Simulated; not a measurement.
# TmRh2Ge2, PBE: a self-consistent calculation at fixed positions

Program: an electronic-structure code (development build), plane waves with its own PAW datasets. The cell matches entry 1538023 of the Crystallography Open Database, at 0.963 times its volume per atom.

## Input

Lengths are in Å, energies in eV and positions fractional. Keys for the starting density, mixing and convergence are left out.

```yaml
crystal:
  lattice:
    - [-2.00591321, 2.00591321, 5.0007125]
    - [2.00591321, -2.00591321, 5.0007125]
    - [2.00591321, 2.00591321, -5.0007125]
  atoms:
    - { symbol: Tm, position: [0.0, 0.0, 0.0] }
    - { symbol: Rh, position: [0.75, 0.25, 0.5] }
    - { symbol: Rh, position: [0.25, 0.75, 0.5] }
    - { symbol: Ge, position: [0.375, 0.375, 0.0] }
    - { symbol: Ge, position: [0.625, 0.625, 0.0] }
kpoints:
  mp_grid: { grid: [5, 5, 6], shift: [0.0, 0.0, 0.5] }
magnetization:
  spin_polarized: true
scf:
  occupations: { method: fermi_dirac }
hamiltonian:
  pseudopotentials: { kind: paw }
  xc: pbe
basis:
  ecutwfc: 420
```

## Result

- Free energy: -34311.0976 eV per cell, -6862.2195 eV per atom (its zero depends on the PAW datasets)
- Energy extrapolated to zero smearing: -34310.9752 eV per cell
- Valence electrons: 85
- k-points at the start of the run: 75 (the crystal's symmetry wasn't imposed)
- Spin: collinear
- Total spin moment of the cell: about 1.3 μB

Electrons near each atom are the smooth valence density's integral over a sphere (radii in Å: Tm 1.40, Rh 1.40, Ge 1.40). The spheres may overlap, only waves up to 11 Å⁻¹ are summed, and the values aren't ionic charges. The spin moments are the program's own, from other spheres that don't overlap.

| Atom | Electrons | Spin moment, μB |
|---|---|---|
| Tm 1 | 20.87 | 1.37 |
| Rh 2 | 16.69 | 0.00 |
| Rh 3 | 16.69 | 0.00 |
| Ge 4 | 13.70 | 0.00 |
| Ge 5 | 13.70 | 0.00 |

Long-wave Fourier components of the smooth valence density, as its integral over the cell times exp(-iG·r), in electrons:

| h k l | d, Å | Re | Im |
|---|---|---|---|
| 1 1 -1 | 5.001 | -8.99 | 0.00 |
| 1 0 -1 | 3.723 | 2.31 | 0.00 |
| 0 1 0 | 3.723 | 2.31 | 0.00 |
| 0 1 -1 | 3.723 | 2.31 | 0.00 |
| 1 0 0 | 3.723 | 2.31 | 0.00 |
| 1 -1 0 | 2.837 | 13.5 | 0.00 |
| 0 0 1 | 2.837 | 13.5 | 0.00 |
| 1 2 -2 | 2.564 | 26.6 | 0.00 |
| 1 2 -1 | 2.564 | 26.6 | 0.00 |
| 2 1 -2 | 2.564 | 26.6 | 0.00 |
| 2 1 -1 | 2.564 | 26.6 | 0.00 |
| 2 2 -2 | 2.500 | 14.5 | 0.00 |
| 0 2 -1 | 2.467 | 31.5 | 0.00 |
| 1 1 -2 | 2.467 | 31.5 | 0.00 |

This state isn't known to be the ground state. An open f shell has many self-consistent states, and a run often ends in a higher one.
